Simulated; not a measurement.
# Tm2I2O4H4, a composed functional: a self-consistent calculation at fixed positions

Program: an electronic-structure code (development build), plane waves with its own PAW datasets. The cell is disordered. It was generated, and needn't be a real material.

## Input

Lengths are in Å, energies in eV and positions fractional. Keys for the starting density, mixing and convergence are left out.

```yaml
crystal:
  lattice:
    - [5.714275, 0.233875, -0.155985]
    - [0.419297, 5.604499, -0.392009]
    - [1.500703, -0.443743, 6.05544]
  atoms:
    - { symbol: Tm, position: [0.859142, 0.685968, 0.645282] }
    - { symbol: Tm, position: [0.512461, 0.610894, 0.204823] }
    - { symbol: I, position: [0.138862, 0.124004, 0.429408] }
    - { symbol: I, position: [0.434979, 0.320129, 0.729891] }
    - { symbol: O, position: [0.020009, 0.438016, 0.971893] }
    - { symbol: O, position: [0.882967, 0.21792, 0.17068] }
    - { symbol: H, position: [0.525066, 0.190616, 0.354593] }
    - { symbol: H, position: [0.061082, 0.783237, 0.236167] }
    - { symbol: O, position: [0.131967, 0.074832, 0.902578] }
    - { symbol: O, position: [0.331133, 0.793221, 0.663808] }
    - { symbol: H, position: [0.473659, 0.070391, 0.143861] }
    - { symbol: H, position: [0.80134, 0.036226, 0.968784] }
kpoints:
  mp_grid: { grid: [3, 3, 3], shift: [0.0, 0.5, 0.0] }
magnetization:
  spin_polarized: false
scf:
  occupations: { method: fermi_dirac, width: 0.052 }
  lower_state_search: "off"
hamiltonian:
  pseudopotentials: { kind: paw }
  xc:
    exchange: { pbe: { weight: 1.0, kappa: 0.798, mu: 0.1963 } }
    correlation: lda
basis:
  ecutwfc: 420
```

## Result

- Free energy: -43370.1573 eV per cell, -3614.1798 eV per atom (its zero depends on the PAW datasets)
- Energy extrapolated to zero smearing: -43369.9844 eV per cell
- Valence electrons: 108
- k-points at the start of the run: 14
- Spin: not polarised

Electrons near each atom are the smooth valence density's integral over a sphere (radii in Å: Tm 1.40, I 1.40, O 0.95, H 0.66). The spheres may overlap, only waves up to 11 Å⁻¹ are summed, and the values aren't ionic charges.

| Atom | Electrons |
|---|---|
| Tm 1 | 20.70 |
| Tm 2 | 20.70 |
| I 3 | 15.02 |
| I 4 | 15.01 |
| O 5 | 5.35 |
| O 6 | 5.35 |
| H 7 | 0.55 |
| H 8 | 0.56 |
| O 9 | 5.29 |
| O 10 | 5.40 |
| H 11 | 0.54 |
| H 12 | 0.47 |

Long-wave Fourier components of the smooth valence density, as its integral over the cell times exp(-iG·r), in electrons:

| h k l | d, Å | Re | Im |
|---|---|---|---|
| 0 0 1 | 6.046 | -10.9 | 6.82 |
| 1 0 0 | 5.533 | -1.15 | -5.06 |
| 0 1 0 | 5.533 | -14.5 | 3.17 |
| 1 0 1 | 4.642 | -7.44 | 11.8 |
| 0 1 -1 | 4.423 | -5.76 | -5.98 |
| 1 1 0 | 4.235 | -0.82 | -18.3 |
| 0 1 1 | 3.809 | -8.46 | -6.10 |
| 1 0 -1 | 3.685 | -6.03 | -7.79 |
| 1 -1 0 | 3.654 | 34.2 | -9.28 |
| 1 1 1 | 3.571 | -16.2 | -25.9 |
| 1 -1 1 | 3.541 | 18.4 | 14.4 |
| 1 1 -1 | 3.374 | 36.6 | 21.9 |
| 0 0 2 | 3.023 | -20.1 | -20.6 |
| 1 0 2 | 2.950 | 46.8 | 3.67 |

This state isn't known to be the ground state.
